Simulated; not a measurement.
# Br6Os2Y2Mn4, PBE: a self-consistent calculation at fixed positions

Program: an electronic-structure code (development build), plane waves with its own PAW datasets. The cell is a stack of two films. It was generated, and needn't be a real material.

## Input

Lengths are in Å, energies in eV and positions fractional. Keys for the starting density, mixing and convergence are left out.

```yaml
crystal:
  lattice:
    - [5.663609, -0.04876, -0.077547]
    - [2.859744, -4.968835, -0.120522]
    - [-0.149182, 0.182332, 10.841537]
  atoms:
    - { symbol: Br, position: [0.469066, 0.872721, 0.470174] }
    - { symbol: Br, position: [0.467408, 0.190552, 0.178652] }
    - { symbol: Br, position: [0.202946, 0.823383, 0.16046] }
    - { symbol: Br, position: [0.14559, 0.514976, 0.454683] }
    - { symbol: Os, position: [0.534441, 0.441636, 0.309097] }
    - { symbol: Os, position: [0.159795, 0.173341, 0.305441] }
    - { symbol: Br, position: [0.850362, 0.483084, 0.15258] }
    - { symbol: Br, position: [0.815282, 0.175533, 0.453007] }
    - { symbol: "Y", position: [0.280222, 0.341796, 0.827495] }
    - { symbol: "Y", position: [0.658922, 0.659993, 0.897887] }
    - { symbol: Mn, position: [0.776051, 0.857327, 0.68976] }
    - { symbol: Mn, position: [0.923153, 0.997625, 0.853763] }
    - { symbol: Mn, position: [0.306313, 0.813754, 0.714834] }
    - { symbol: Mn, position: [0.800778, 0.319557, 0.70232] }
kpoints:
  mp_grid: { grid: [4, 4, 2], shift: [0.5, 0.0, 0.0] }
magnetization:
  spin_polarized: false
scf:
  occupations: { method: fermi_dirac }
  lower_state_search: "off"
hamiltonian:
  pseudopotentials: { kind: paw }
  xc: pbe
basis:
  ecutwfc: 420
```

## Result

- Free energy: -62751.3035 eV per cell, -4482.2360 eV per atom (its zero depends on the PAW datasets)
- Energy extrapolated to zero smearing: -62751.0226 eV per cell
- Valence electrons: 156
- k-points at the start of the run: 16
- Spin: not polarised

Electrons near each atom are the smooth valence density's integral over a sphere (radii in Å: Br 1.40, Os 1.40, Y 1.40, Mn 1.40). The spheres may overlap, only waves up to 11 Å⁻¹ are summed, and the values aren't ionic charges.

| Atom | Electrons |
|---|---|
| Br 1 | 6.16 |
| Br 2 | 6.76 |
| Br 3 | 6.24 |
| Br 4 | 6.21 |
| Os 5 | 15.30 |
| Os 6 | 15.20 |
| Br 7 | 6.27 |
| Br 8 | 6.47 |
| Y 9 | 8.83 |
| Y 10 | 9.08 |
| Mn 11 | 14.38 |
| Mn 12 | 14.57 |
| Mn 13 | 14.35 |
| Mn 14 | 14.38 |

Long-wave Fourier components of the smooth valence density, as its integral over the cell times exp(-iG·r), in electrons:

| h k l | d, Å | Re | Im |
|---|---|---|---|
| 0 0 1 | 10.834 | -10.7 | 18.1 |
| 0 0 2 | 5.417 | -52.3 | 17.0 |
| 0 1 0 | 4.942 | 5.74 | -6.34 |
| 1 1 0 | 4.942 | 18.0 | -13.5 |
| 1 0 0 | 4.884 | 1.40 | 7.70 |
| 1 1 -1 | 4.566 | 3.72 | -3.37 |
| 0 1 -1 | 4.553 | 24.3 | -11.6 |
| 1 0 -1 | 4.465 | 26.3 | -9.56 |
| 0 1 1 | 4.441 | -22.5 | 21.9 |
| 1 0 1 | 4.441 | -17.7 | 13.6 |
| 1 1 1 | 4.429 | -7.08 | 9.76 |
| 1 1 -2 | 3.726 | -11.5 | 2.80 |
| 0 1 -2 | 3.712 | -16.7 | 9.99 |
| 1 0 -2 | 3.640 | -6.85 | 0.82 |

This state isn't known to be the ground state.
